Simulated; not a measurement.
# RbZn4As3, r2SCAN: a self-consistent calculation at fixed positions

Program: an electronic-structure code (development build), plane waves with its own PAW datasets. The cell matches entry 4326074 of the Crystallography Open Database, at 1.046 times its volume per atom.

## Input

Lengths are in Å, energies in eV and positions fractional. Keys for the starting density, mixing and convergence are left out.

```yaml
crystal:
  lattice:
    - [4.234902, 0.0, 0.0]
    - [0.0, 4.234902, 0.0]
    - [0.0, 0.0, 10.512635]
  atoms:
    - { symbol: Rb, position: [0.0, 0.0, 0.5] }
    - { symbol: Zn, position: [0.0, 0.5, 0.15912] }
    - { symbol: Zn, position: [0.5, 0.0, 0.15912] }
    - { symbol: Zn, position: [0.0, 0.5, 0.84088] }
    - { symbol: Zn, position: [0.5, 0.0, 0.84088] }
    - { symbol: As, position: [0.5, 0.5, 0.29233] }
    - { symbol: As, position: [0.5, 0.5, 0.70767] }
    - { symbol: As, position: [0.0, 0.0, 0.0] }
kpoints:
  mp_grid: { grid: [4, 4, 2], shift: [0.5, 0.5, 0.0] }
magnetization:
  spin_polarized: false
scf:
  occupations: { method: fermi_dirac, width: 0.0454 }
  lower_state_search: "off"
hamiltonian:
  pseudopotentials: { kind: paw }
  xc: r2scan
basis:
  ecutwfc: 500
```

## Result

- Free energy: -31177.6374 eV per cell, -3897.2047 eV per atom (its zero depends on the PAW datasets)
- Energy extrapolated to zero smearing: -31177.6374 eV per cell
- Valence electrons: 102
- k-points at the start of the run: 6
- Spin: not polarised

Electrons near each atom are the smooth valence density's integral over a sphere (radii in Å: Rb 1.40, Zn 1.40, As 1.40). The spheres may overlap, only waves up to 11 Å⁻¹ are summed, and the values aren't ionic charges.

| Atom | Electrons |
|---|---|
| Rb 1 | 7.48 |
| Zn 2 | 11.18 |
| Zn 3 | 11.18 |
| Zn 4 | 11.18 |
| Zn 5 | 11.18 |
| As 6 | 14.16 |
| As 7 | 14.16 |
| As 8 | 14.19 |

Long-wave Fourier components of the smooth valence density, as its integral over the cell times exp(-iG·r), in electrons:

| h k l | d, Å | Re | Im |
|---|---|---|---|
| 0 0 1 | 10.513 | 23.6 | 0.00 |
| 0 0 2 | 5.256 | -20.2 | 0.00 |
| 0 1 0 | 4.235 | -6.46 | 0.00 |
| 1 0 0 | 4.235 | -6.46 | 0.00 |
| 0 1 1 | 3.928 | 12.4 | 0.00 |
| 0 1 -1 | 3.928 | 12.4 | 0.00 |
| 1 0 1 | 3.928 | 12.4 | 0.00 |
| 1 0 -1 | 3.928 | 12.4 | 0.00 |
| 0 0 3 | 3.504 | -13.9 | 0.00 |
| 0 1 2 | 3.298 | 33.8 | 0.00 |
| 0 1 -2 | 3.298 | 33.8 | 0.00 |
| 1 0 2 | 3.298 | 33.8 | 0.00 |
| 1 0 -2 | 3.298 | 33.8 | 0.00 |
| 1 1 0 | 2.994 | 0.79 | 0.00 |

This state isn't known to be the ground state.
